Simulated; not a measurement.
# S4Ba2Ir2, PBE +U with spin-orbit coupling: a self-consistent calculation at fixed positions

Program: an electronic-structure code (development build), plane waves with its own PAW datasets. The cell is a known structure type with other elements put in, at an estimated volume. It was generated, and needn't be a real material.

## Input

Lengths are in Å, energies in eV and positions fractional. Keys for the starting density, mixing and convergence are left out.

```yaml
crystal:
  lattice:
    - [4.523703, 0.0, 0.0]
    - [0.0, 4.523703, 0.0]
    - [0.0, 0.0, 9.081104]
  atoms:
    - { symbol: S, position: [0.75, 0.25, 0.5] }
    - { symbol: S, position: [0.25, 0.75, 0.5] }
    - { symbol: S, position: [0.25, 0.25, 0.1528] }
    - { symbol: S, position: [0.75, 0.75, 0.8472] }
    - { symbol: Ba, position: [0.25, 0.25, 0.8048] }
    - { symbol: Ba, position: [0.75, 0.75, 0.1952] }
    - { symbol: Ir, position: [0.25, 0.25, 0.4135], spin: 1, spin_axis: [0.0, 0.0, 1.0] }
    - { symbol: Ir, position: [0.75, 0.75, 0.5865], spin: -1, spin_axis: [0.0, 0.0, 1.0] }
kpoints:
  mp_grid: { grid: [4, 4, 2], shift: [0.0, 0.0, 0.5] }
magnetization:
  noncollinear: true
  spin_orbit: true
scf:
  occupations: { method: methfessel_paxton, width: 0.0259 }
hamiltonian:
  pseudopotentials: { kind: paw_fr }
  xc: pbe
  hubbard:
    projectors: all-electron-ortho-atomic
    sites: [{ species: Ir, l: d, u_eff: 1.81 }]
basis:
  ecutwfc: 420
```

## Result

- Free energy: -39456.7999 eV per cell, -4932.1000 eV per atom (its zero depends on the PAW datasets)
- Energy extrapolated to zero smearing: -39456.8002 eV per cell
- Valence electrons: 78
- k-points at the start of the run: 6
- Spin: spinor wavefunctions
- Total spin moment of the cell: about (0.0, 0.0, 0.0) μB

Electrons near each atom are the smooth valence density's integral over a sphere (radii in Å: S 1.32, Ba 1.40, Ir 1.40). The spheres may overlap, only waves up to 11 Å⁻¹ are summed, and the values aren't ionic charges. The spin moments are the program's own, under a smooth weight round each atom that overlaps its neighbours', so an atom can show some of a neighbour's spin and they needn't add up to the total.

| Atom | Electrons | Spin moment (x, y, z), μB |
|---|---|---|
| S 1 | 5.62 | 0.00, 0.00, 0.00 |
| S 2 | 5.62 | 0.00, 0.00, 0.00 |
| S 3 | 5.40 | 0.00, 0.00, 0.04 |
| S 4 | 5.40 | 0.00, 0.00, -0.04 |
| Ba 5 | 7.36 | 0.00, 0.00, 0.00 |
| Ba 6 | 7.36 | 0.00, 0.00, 0.00 |
| Ir 7 | 16.15 | 0.00, 0.00, 0.08 |
| Ir 8 | 16.15 | 0.00, 0.00, -0.08 |

Eigenvalues of the Hubbard occupation matrices (spin and orbital together):

- Ir 7 5d: 0.52 0.52 0.77 0.77 0.81 0.90 0.90 0.93 0.96 0.97
- Ir 8 5d: 0.52 0.52 0.77 0.77 0.81 0.90 0.90 0.93 0.96 0.97

Long-wave Fourier components of the smooth valence density, as its integral over the cell times exp(-iG·r), in electrons:

| h k l | d, Å | Re | Im |
|---|---|---|---|
| 0 0 1 | 9.081 | -26.0 | 0.00 |
| 0 0 2 | 4.541 | 8.58 | 0.00 |
| 0 1 1 | 4.049 | -9.42 | 0.00 |
| 0 1 -1 | 4.049 | 9.42 | 0.00 |
| 1 0 1 | 4.049 | -9.42 | 0.00 |
| 1 0 -1 | 4.049 | 9.42 | 0.00 |
| 0 1 2 | 3.205 | 17.9 | 0.00 |
| 0 1 -2 | 3.205 | -17.9 | 0.00 |
| 1 0 2 | 3.205 | 17.9 | 0.00 |
| 1 0 -2 | 3.205 | -17.9 | 0.00 |
| 1 1 0 | 3.199 | -29.0 | 0.00 |
| 1 -1 0 | 3.199 | 29.0 | 0.00 |
| 0 0 3 | 3.027 | -15.2 | 0.00 |
| 1 1 1 | 3.017 | 6.58 | 0.00 |

This state isn't known to be the ground state.
